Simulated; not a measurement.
# Eu3TaO6, r2SCAN: a self-consistent calculation at fixed positions

Program: an electronic-structure code (development build), plane waves with its own PAW datasets. The cell is a slab in vacuum. It was generated, and needn't be a real material.

## Input

Lengths are in Å, energies in eV and positions fractional. Keys for the starting density, mixing and convergence are left out.

```yaml
crystal:
  lattice:
    - [5.809849, 0.0, 0.0]
    - [2.689874, -5.22436, 0.0]
    - [0.0, 0.0, 21.13893706]
  atoms:
    - { symbol: Eu, position: [0.758291, 0.814011, 0.59789842] }
    - { symbol: Ta, position: [0.110549, 0.121298, 0.46544741] }
    - { symbol: O, position: [0.330905, 0.252476, 0.40628246] }
    - { symbol: O, position: [0.470858, 0.967584, 0.5347252] }
    - { symbol: O, position: [0.969273, 0.968603, 0.53718468] }
    - { symbol: O, position: [0.789762, 0.280547, 0.41514096] }
    - { symbol: O, position: [0.95758, 0.496601, 0.52596511] }
    - { symbol: O, position: [0.275408, 0.788793, 0.40210158] }
    - { symbol: Eu, position: [0.474403, 0.460201, 0.53005149] }
    - { symbol: Eu, position: [0.767954, 0.823335, 0.41198167] }
kpoints:
  mp_grid: { grid: [4, 4, 1], shift: [0.5, 0.0, 0.0] }
magnetization:
  spin_polarized: false
scf:
  occupations: { method: gaussian, width: 0.0176 }
hamiltonian:
  pseudopotentials: { kind: paw }
  xc: r2scan
efield:
  axis: 3
  dipole_correction: true
  amplitude: -0.112
basis:
  ecutwfc: 500
```

## Result

- Free energy: -39680.9014 eV per cell, -3968.0901 eV per atom (its zero depends on the PAW datasets)
- Energy extrapolated to zero smearing: -39680.8977 eV per cell
- Valence electrons: 100
- k-points at the start of the run: 8
- Spin: not polarised

Electrons near each atom are the smooth valence density's integral over a sphere (radii in Å: Eu 1.40, Ta 1.40, O 0.95). The spheres may overlap, only waves up to 11 Å⁻¹ are summed, and the values aren't ionic charges.

| Atom | Electrons |
|---|---|
| Eu 1 | 15.04 |
| Ta 2 | 11.04 |
| O 3 | 5.51 |
| O 4 | 5.69 |
| O 5 | 5.66 |
| O 6 | 5.60 |
| O 7 | 5.60 |
| O 8 | 5.49 |
| Eu 9 | 14.51 |
| Eu 10 | 14.43 |

Long-wave Fourier components of the smooth valence density, as its integral over the cell times exp(-iG·r), in electrons:

| h k l | d, Å | Re | Im |
|---|---|---|---|
| 0 0 1 | 21.139 | -89.4 | -4.97 |
| 0 0 2 | 10.569 | 61.7 | 7.68 |
| 0 0 3 | 7.046 | -27.3 | -6.32 |
| 0 0 4 | 5.285 | -2.34 | 0.47 |
| 0 1 0 | 5.224 | 10.8 | 10.4 |
| 1 0 0 | 5.165 | -0.38 | 14.4 |
| 0 1 1 | 5.072 | -13.7 | -9.93 |
| 0 1 -1 | 5.072 | -3.70 | -4.74 |
| 1 0 1 | 5.018 | -5.01 | -13.3 |
| 1 0 -1 | 5.018 | 5.59 | -9.29 |
| 1 1 0 | 4.988 | -9.54 | 5.19 |
| 1 1 1 | 4.855 | 3.54 | -6.28 |
| 1 1 -1 | 4.855 | 10.1 | -0.76 |
| 0 1 2 | 4.684 | 11.5 | 4.39 |

This state isn't known to be the ground state.
